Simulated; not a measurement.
# Ge4Cr2, r2SCAN: a self-consistent calculation at fixed positions

Program: an electronic-structure code (development build), plane waves with its own PAW datasets. The cell is a known structure type with other elements put in, then strained and with its atoms displaced. It was generated, and needn't be a real material.

## Input

Lengths are in Å, energies in eV and positions fractional. Keys for the starting density, mixing and convergence are left out.

```yaml
crystal:
  lattice:
    - [-0.030156, 3.044413, 0.028186]
    - [4.201662, -1.563023, -0.00404]
    - [-0.6567, 1.470906, -6.215338]
  atoms:
    - { symbol: Ge, position: [0.603428, 0.795926, 0.60089] }
    - { symbol: Ge, position: [0.403845, 0.172646, 0.392332] }
    - { symbol: Ge, position: [0.145679, 0.248602, 0.978889] }
    - { symbol: Ge, position: [0.871982, 0.747862, 0.024711] }
    - { symbol: Cr, position: [0.850009, 0.374515, 0.709834] }
    - { symbol: Cr, position: [0.154851, 0.593556, 0.295725] }
kpoints:
  mp_grid: { grid: [6, 4, 3], shift: [0.0, 0.0, 0.5] }
magnetization:
  spin_polarized: false
scf:
  occupations: { method: gaussian, width: 0.0471 }
  lower_state_search: "off"
hamiltonian:
  pseudopotentials: { kind: paw }
  xc: r2scan
basis:
  ecutwfc: 500
```

## Result

- Free energy: -23973.5501 eV per cell, -3995.5917 eV per atom (its zero depends on the PAW datasets)
- Energy extrapolated to zero smearing: -23973.5469 eV per cell
- Valence electrons: 84
- k-points at the start of the run: 38
- Spin: not polarised

Electrons near each atom are the smooth valence density's integral over a sphere (radii in Å: Ge 1.40, Cr 1.40). The spheres may overlap, only waves up to 11 Å⁻¹ are summed, and the values aren't ionic charges.

| Atom | Electrons |
|---|---|
| Ge 1 | 13.42 |
| Ge 2 | 13.42 |
| Ge 3 | 13.78 |
| Ge 4 | 13.68 |
| Cr 5 | 14.06 |
| Cr 6 | 14.12 |

Long-wave Fourier components of the smooth valence density, as its integral over the cell times exp(-iG·r), in electrons:

| h k l | d, Å | Re | Im |
|---|---|---|---|
| 0 0 1 | 6.227 | -1.75 | -0.59 |
| 0 1 0 | 4.163 | -8.89 | -0.90 |
| 0 1 -1 | 3.642 | -6.06 | -0.67 |
| 0 1 1 | 3.304 | 1.77 | -0.76 |
| 0 0 2 | 3.114 | 7.41 | 0.38 |
| 1 -1 1 | 2.816 | 6.90 | -0.71 |
| 1 0 0 | 2.800 | 7.43 | -0.50 |
| 1 -1 0 | 2.793 | 1.23 | 0.53 |
| 1 0 1 | 2.737 | 2.44 | -0.39 |
| 0 1 -2 | 2.629 | -2.63 | 1.30 |
| 1 0 -1 | 2.404 | 35.9 | -1.12 |
| 1 -1 2 | 2.387 | 36.4 | -3.75 |
| 0 1 2 | 2.376 | 26.3 | 2.61 |
| 1 -1 -1 | 2.345 | 20.5 | -1.73 |

This state isn't known to be the ground state.
